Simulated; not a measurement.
# N4Nb4, r2SCAN: a self-consistent calculation at fixed positions

Program: an electronic-structure code (development build), plane waves with its own PAW datasets. The cell is strained, with displaced atoms. It was generated, and needn't be a real material.

## Input

Lengths are in Å, energies in eV and positions fractional. Keys for the starting density, mixing and convergence are left out.

```yaml
crystal:
  lattice:
    - [4.610747, 2.533403, -0.032934]
    - [-1.52855, 2.518914, 0.009737]
    - [3.029825, 0.005239, 5.705061]
  atoms:
    - { symbol: "N", position: [0.001017, 0.015926, 0.003804] }
    - { symbol: "N", position: [0.492594, 0.49546, 0.992382] }
    - { symbol: "N", position: [0.281974, 0.740774, 0.463785] }
    - { symbol: "N", position: [0.740912, 0.242579, 0.505883] }
    - { symbol: Nb, position: [0.039439, 0.628455, 0.25299] }
    - { symbol: Nb, position: [0.546788, 0.088256, 0.260416] }
    - { symbol: Nb, position: [0.469289, 0.851889, 0.727725] }
    - { symbol: Nb, position: [0.971416, 0.37842, 0.72592] }
kpoints:
  mp_grid: { grid: [4, 6, 3], shift: [0.5, 0.0, 0.0] }
magnetization:
  spin_polarized: false
scf:
  occupations: { method: fermi_dirac }
  lower_state_search: "off"
hamiltonian:
  pseudopotentials: { kind: paw }
  xc: r2scan
basis:
  ecutwfc: 500
```

## Result

- Free energy: -19802.7800 eV per cell, -2475.3475 eV per atom (its zero depends on the PAW datasets)
- Energy extrapolated to zero smearing: -19802.7497 eV per cell
- Valence electrons: 72
- k-points at the start of the run: 36
- Spin: not polarised

Electrons near each atom are the smooth valence density's integral over a sphere (radii in Å: N 1.02, Nb 1.40). The spheres may overlap, only waves up to 11 Å⁻¹ are summed, and the values aren't ionic charges.

| Atom | Electrons |
|---|---|
| N 1 | 4.96 |
| N 2 | 4.94 |
| N 3 | 5.17 |
| N 4 | 5.15 |
| Nb 5 | 11.65 |
| Nb 6 | 11.85 |
| Nb 7 | 11.67 |
| Nb 8 | 11.48 |

Long-wave Fourier components of the smooth valence density, as the integral over the cell of the density times exp(-iG·r), in electrons:

| h k l | d, Å | Re | Im |
|---|---|---|---|
| 0 0 1 | 5.726 | -3.79 | -0.95 |
| 1 0 0 | 4.799 | -0.97 | 0.16 |
| 1 0 1 | 4.755 | 0.87 | -0.82 |
| 1 0 -1 | 3.107 | 1.65 | -0.23 |
| 1 0 2 | 3.071 | 0.66 | -1.58 |
| 0 0 2 | 2.863 | -12.6 | -1.29 |
| 0 1 0 | 2.855 | 0.18 | 1.55 |
| 0 1 -1 | 2.847 | -1.51 | 1.70 |
| 2 0 1 | 2.628 | 0.01 | 0.42 |
| 1 -1 1 | 2.617 | 2.38 | 0.89 |
| 1 1 0 | 2.522 | -0.33 | -0.68 |
| 2 0 0 | 2.400 | 18.1 | -0.52 |
| 1 -1 0 | 2.390 | -16.8 | 3.17 |
| 2 0 2 | 2.377 | -15.8 | -0.20 |

This state isn't known to be the ground state.
